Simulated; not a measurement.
# VF6Mg, PBE with spin-orbit coupling: a self-consistent calculation at fixed positions

Program: an electronic-structure code (development build), plane waves with its own PAW datasets. The cell is a known structure type with other elements put in, at an estimated volume. It was generated, and needn't be a real material.

## Input

Lengths are in Å, energies in eV and positions fractional. Keys for the starting density, mixing and convergence are left out.

```yaml
crystal:
  lattice:
    - [5.122632, 0.0, 0.0]
    - [-2.561316, 4.436334, 0.0]
    - [0.0, -2.957553, 4.408221]
  atoms:
    - { symbol: V, position: [0.0, 0.0, 0.0], spin: 2, spin_axis: [0.73566, -0.35901, 0.57438] }
    - { symbol: F, position: [0.245, 0.9, 0.76] }
    - { symbol: F, position: [0.86, 0.105, 0.76] }
    - { symbol: F, position: [0.655, 0.515, 0.76] }
    - { symbol: F, position: [0.755, 0.1, 0.24] }
    - { symbol: F, position: [0.14, 0.895, 0.24] }
    - { symbol: F, position: [0.345, 0.485, 0.24] }
    - { symbol: Mg, position: [0.5, 0.0, 0.5] }
kpoints:
  mp_grid: { grid: [4, 5, 4], shift: [0.0, 0.0, 0.5] }
magnetization:
  noncollinear: true
  spin_orbit: true
scf:
  occupations: { method: fermi_dirac, width: 0.0184 }
hamiltonian:
  pseudopotentials: { kind: paw_fr }
  xc: pbe
basis:
  ecutwfc: 420
```

## Result

- Free energy: -9694.6965 eV per cell, -1211.8371 eV per atom (its zero depends on the PAW datasets)
- Energy extrapolated to zero smearing: -9694.6965 eV per cell
- Valence electrons: 65
- k-points at the start of the run: 40
- Spin: spinor wavefunctions
- Total spin moment of the cell: about (0.0, 0.0, 0.0) μB

Electrons near each atom are the smooth valence density's integral over a sphere (radii in Å: V 1.40, F 0.96, Mg 1.40). The spheres may overlap, only waves up to 11 Å⁻¹ are summed, and the values aren't ionic charges. The spin moments are the program's own, under a smooth weight round each atom that overlaps its neighbours', so an atom can show some of a neighbour's spin and they needn't add up to the total.

| Atom | Electrons | Spin moment (x, y, z), μB |
|---|---|---|
| V 1 | 13.59 | 0.01, -0.01, -0.01 |
| F 2 | 6.74 | 0.01, -0.02, 0.00 |
| F 3 | 6.74 | 0.01, 0.02, 0.00 |
| F 4 | 6.74 | -0.02, 0.00, 0.00 |
| F 5 | 6.74 | 0.01, -0.02, 0.00 |
| F 6 | 6.74 | 0.01, 0.02, 0.00 |
| F 7 | 6.74 | -0.02, 0.00, 0.00 |
| Mg 8 | 9.93 | 0.00, 0.00, 0.00 |

Long-wave Fourier components of the smooth valence density, as its integral over the cell times exp(-iG·r), in electrons:

| h k l | d, Å | Re | Im |
|---|---|---|---|
| 0 0 1 | 4.408 | 4.25 | 0.00 |
| 0 1 -1 | 4.206 | 3.10 | 0.00 |
| 1 0 0 | 4.206 | 3.10 | 0.00 |
| 1 -1 0 | 4.206 | 3.10 | 0.00 |
| 0 1 0 | 3.684 | 23.9 | 0.00 |
| 1 0 -1 | 3.684 | 23.9 | 0.00 |
| 1 -1 1 | 3.684 | 23.9 | 0.00 |
| 1 0 1 | 2.651 | 8.08 | 0.00 |
| 1 -1 -1 | 2.651 | 8.08 | 0.00 |
| 0 1 -2 | 2.651 | 8.08 | 0.00 |
| 1 1 -1 | 2.561 | 0.70 | 0.00 |
| 1 -2 1 | 2.561 | 0.70 | 0.00 |
| 2 -1 0 | 2.561 | 0.71 | 0.00 |
| 1 1 0 | 2.215 | 18.5 | 0.00 |

This state isn't known to be the ground state.
